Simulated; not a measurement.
# Ir5Th, LDA +U with spin-orbit coupling: a self-consistent calculation at fixed positions

Program: an electronic-structure code (development build), plane waves with its own PAW datasets. The cell matches entry 1523665 of the Crystallography Open Database, at 1.008 times its volume per atom.

## Input

Lengths are in Å, energies in eV and positions fractional. Keys for the starting density, mixing and convergence are left out.

```yaml
crystal:
  lattice:
    - [5.329358, 0.0, 0.0]
    - [-2.664679, 4.615365, 0.0]
    - [0.0, 0.0, 4.299584]
  atoms:
    - { symbol: Ir, position: [0.3333, 0.6667, 0.0] }
    - { symbol: Ir, position: [0.6666, 0.3333, 0.0] }
    - { symbol: Ir, position: [0.5, 0.0, 0.5] }
    - { symbol: Ir, position: [0.5, 0.5, 0.5] }
    - { symbol: Ir, position: [0.0, 0.5, 0.5] }
    - { symbol: Th, position: [0.0, 0.0, 0.0] }
kpoints:
  mp_grid: { grid: [4, 4, 4], shift: [0.0, 0.0, 0.5] }
magnetization:
  noncollinear: true
  spin_orbit: true
scf:
  occupations: { method: fermi_dirac }
hamiltonian:
  pseudopotentials: { kind: paw_fr }
  xc: lda
  hubbard:
    projectors: all-electron-ortho-atomic
    sites: [{ species: Ir, l: d, u_eff: 2.59 }]
basis:
  ecutwfc: 420
```

## Result

- Free energy: -71404.2599 eV per cell, -11900.7100 eV per atom (its zero depends on the PAW datasets)
- Energy extrapolated to zero smearing: -71404.1510 eV per cell
- Valence electrons: 97
- k-points at the start of the run: 14
- Spin: spinor wavefunctions, with every site's spin moment under 0.01 μB

Electrons near each atom are the smooth valence density's integral over a sphere (radii in Å: Ir 1.40, Th 1.40). The spheres may overlap, only waves up to 11 Å⁻¹ are summed, and the values aren't ionic charges.

| Atom | Electrons |
|---|---|
| Ir 1 | 16.25 |
| Ir 2 | 16.25 |
| Ir 3 | 16.23 |
| Ir 4 | 16.23 |
| Ir 5 | 16.23 |
| Th 6 | 8.49 |

Eigenvalues of the Hubbard occupation matrices (spin and orbital together):

- Ir 1 5d: 0.70 0.70 0.72 0.72 0.80 0.80 0.86 0.86 0.90 0.90
- Ir 2 5d: 0.70 0.70 0.72 0.72 0.80 0.80 0.86 0.86 0.90 0.90
- Ir 3 5d: 0.70 0.70 0.72 0.72 0.77 0.77 0.86 0.86 0.90 0.90
- Ir 4 5d: 0.70 0.70 0.72 0.72 0.77 0.77 0.86 0.86 0.90 0.90
- Ir 5 5d: 0.70 0.70 0.72 0.72 0.77 0.77 0.86 0.86 0.90 0.90

Long-wave Fourier components of the smooth valence density, as its integral over the cell times exp(-iG·r), in electrons:

| h k l | d, Å | Re | Im |
|---|---|---|---|
| 0 1 0 | 4.615 | -19.7 | 0.00 |
| 1 0 0 | 4.615 | -19.7 | 0.00 |
| 1 -1 0 | 4.615 | -19.7 | 0.00 |
| 0 0 1 | 4.300 | -6.20 | 0.00 |
| 0 1 1 | 3.146 | 4.14 | 0.00 |
| 0 1 -1 | 3.146 | 4.14 | 0.00 |
| 1 0 1 | 3.146 | 4.13 | 0.00 |
| 1 0 -1 | 3.146 | 4.13 | 0.00 |
| 1 -1 1 | 3.146 | 4.13 | 0.00 |
| 1 -1 -1 | 3.146 | 4.13 | 0.00 |
| 1 1 0 | 2.665 | 11.4 | 0.01 |
| 1 -2 0 | 2.665 | 11.4 | 0.01 |
| 2 -1 0 | 2.665 | 11.4 | 0.01 |
| 0 2 0 | 2.308 | 16.2 | 0.00 |

This state isn't known to be the ground state.
